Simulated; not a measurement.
# In2Si2O7, r2SCAN: a self-consistent calculation at fixed positions

Program: an electronic-structure code (development build), plane waves with its own PAW datasets. The cell is strained, with displaced atoms. It was generated, and needn't be a real material.

## Input

Lengths are in Å, energies in eV and positions fractional. Keys for the starting density, mixing and convergence are left out.

```yaml
crystal:
  lattice:
    - [3.422578, 4.433639, -0.010544]
    - [3.281702, -4.32515, 0.097073]
    - [1.006584, 0.074637, -4.584095]
  atoms:
    - { symbol: In, position: [0.30892, 0.694543, 0.991166] }
    - { symbol: In, position: [0.694755, 0.316676, 0.98729] }
    - { symbol: Si, position: [0.228706, 0.217186, 0.577581] }
    - { symbol: Si, position: [0.774596, 0.773359, 0.414775] }
    - { symbol: O, position: [0.000633, 0.00155, 0.489781] }
    - { symbol: O, position: [0.387392, 0.394962, 0.285602] }
    - { symbol: O, position: [0.60766, 0.605049, 0.718875] }
    - { symbol: O, position: [0.386535, 0.074906, 0.784529] }
    - { symbol: O, position: [0.922104, 0.613487, 0.214505] }
    - { symbol: O, position: [0.610135, 0.916155, 0.222693] }
    - { symbol: O, position: [0.07787, 0.395388, 0.782358] }
kpoints:
  mp_grid: { grid: [4, 4, 4], shift: [0.0, 0.5, 0.0] }
magnetization:
  spin_polarized: false
scf:
  occupations: { method: fermi_dirac, width: 0.0421 }
  lower_state_search: "off"
hamiltonian:
  pseudopotentials: { kind: paw }
  xc: r2scan
basis:
  ecutwfc: 500
```

## Result

- Free energy: -16490.9125 eV per cell, -1499.1739 eV per atom (its zero depends on the PAW datasets)
- Energy extrapolated to zero smearing: -16490.9125 eV per cell
- Valence electrons: 76
- k-points at the start of the run: 32
- Spin: not polarised

Electrons near each atom are the smooth valence density's integral over a sphere (radii in Å: In 1.40, Si 1.40, O 0.95). The spheres may overlap, only waves up to 11 Å⁻¹ are summed, and the values aren't ionic charges.

| Atom | Electrons |
|---|---|
| In 1 | 11.48 |
| In 2 | 11.44 |
| Si 3 | 6.84 |
| Si 4 | 7.09 |
| O 5 | 6.01 |
| O 6 | 5.91 |
| O 7 | 5.92 |
| O 8 | 5.85 |
| O 9 | 5.87 |
| O 10 | 5.83 |
| O 11 | 5.82 |

Long-wave Fourier components of the smooth valence density, as its integral over the cell times exp(-iG·r), in electrons:

| h k l | d, Å | Re | Im |
|---|---|---|---|
| 1 0 0 | 5.320 | -8.25 | -0.16 |
| 0 1 0 | 5.187 | -8.95 | 0.76 |
| 0 0 1 | 4.596 | 12.7 | 0.84 |
| 1 -1 0 | 4.377 | -2.17 | -0.31 |
| 1 0 1 | 3.833 | -3.57 | -0.65 |
| 0 1 1 | 3.715 | -3.77 | -0.42 |
| 1 1 0 | 3.283 | 1.86 | -0.91 |
| 0 1 -1 | 3.217 | -15.1 | 1.21 |
| 1 -1 1 | 3.210 | -20.9 | -2.04 |
| 1 0 -1 | 3.206 | -13.9 | 0.81 |
| 1 -1 -1 | 3.130 | -21.6 | 0.93 |
| 1 1 1 | 2.969 | 20.1 | 0.18 |
| 2 -1 0 | 2.693 | 8.30 | -0.01 |
| 2 0 0 | 2.660 | 0.53 | 0.32 |

This state isn't known to be the ground state.
